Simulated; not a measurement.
# Rh2Ag2Br2, r2SCAN: a self-consistent calculation at fixed positions

Program: an electronic-structure code (development build), plane waves with its own PAW datasets. The cell is a known structure type with other elements put in, at an estimated volume. It was generated, and needn't be a real material.

## Input

Lengths are in Å, energies in eV and positions fractional. Keys for the starting density, mixing and convergence are left out.

```yaml
crystal:
  lattice:
    - [2.199532, 3.809701, 0.0]
    - [-2.199532, 3.809701, 0.0]
    - [0.0, 0.0, 7.620367]
  atoms:
    - { symbol: Rh, position: [0.3333, 0.3334, 0.4582] }
    - { symbol: Rh, position: [0.6666, 0.6667, 0.9582] }
    - { symbol: Ag, position: [0.3333, 0.3334, 0.0014] }
    - { symbol: Ag, position: [0.6666, 0.6667, 0.5014] }
    - { symbol: Br, position: [0.0, 0.0, 0.25] }
    - { symbol: Br, position: [0.0, 0.0, 0.75] }
kpoints:
  mp_grid: { grid: [5, 5, 3], shift: [0.0, 0.0, 0.0] }
magnetization:
  spin_polarized: false
scf:
  occupations: { method: fermi_dirac }
  lower_state_search: "off"
hamiltonian:
  pseudopotentials: { kind: paw }
  xc: r2scan
basis:
  ecutwfc: 500
```

## Result

- Free energy: -33619.4549 eV per cell, -5603.2425 eV per atom (its zero depends on the PAW datasets)
- Energy extrapolated to zero smearing: -33619.2859 eV per cell
- Valence electrons: 86
- k-points at the start of the run: 24
- Spin: not polarised

Electrons near each atom are the smooth valence density's integral over a sphere (radii in Å: Rh 1.40, Ag 1.40, Br 1.40). The spheres may overlap, only waves up to 11 Å⁻¹ are summed, and the values aren't ionic charges.

| Atom | Electrons |
|---|---|
| Rh 1 | 16.04 |
| Rh 2 | 16.04 |
| Ag 3 | 18.10 |
| Ag 4 | 18.10 |
| Br 5 | 5.98 |
| Br 6 | 5.98 |

Long-wave Fourier components of the smooth valence density, as its integral over the cell times exp(-iG·r), in electrons:

| h k l | d, Å | Re | Im |
|---|---|---|---|
| 0 0 2 | 3.810 | 42.9 | 12.2 |
| 0 1 0 | 3.810 | -19.2 | 0.01 |
| 1 0 0 | 3.810 | -19.2 | -0.01 |
| 1 1 0 | 3.810 | -19.2 | 0.00 |
| 0 1 1 | 3.408 | -5.51 | -4.01 |
| 0 1 -1 | 3.408 | 5.51 | -4.01 |
| 1 0 1 | 3.408 | -5.51 | -4.01 |
| 1 0 -1 | 3.408 | 5.51 | -4.01 |
| 1 1 1 | 3.408 | 5.51 | 4.01 |
| 1 1 -1 | 3.408 | -5.51 | 4.01 |
| 0 1 2 | 2.694 | -24.6 | -4.72 |
| 0 1 -2 | 2.694 | -24.6 | 4.73 |
| 1 0 2 | 2.694 | -24.6 | -4.73 |
| 1 0 -2 | 2.694 | -24.6 | 4.72 |

This state isn't known to be the ground state.
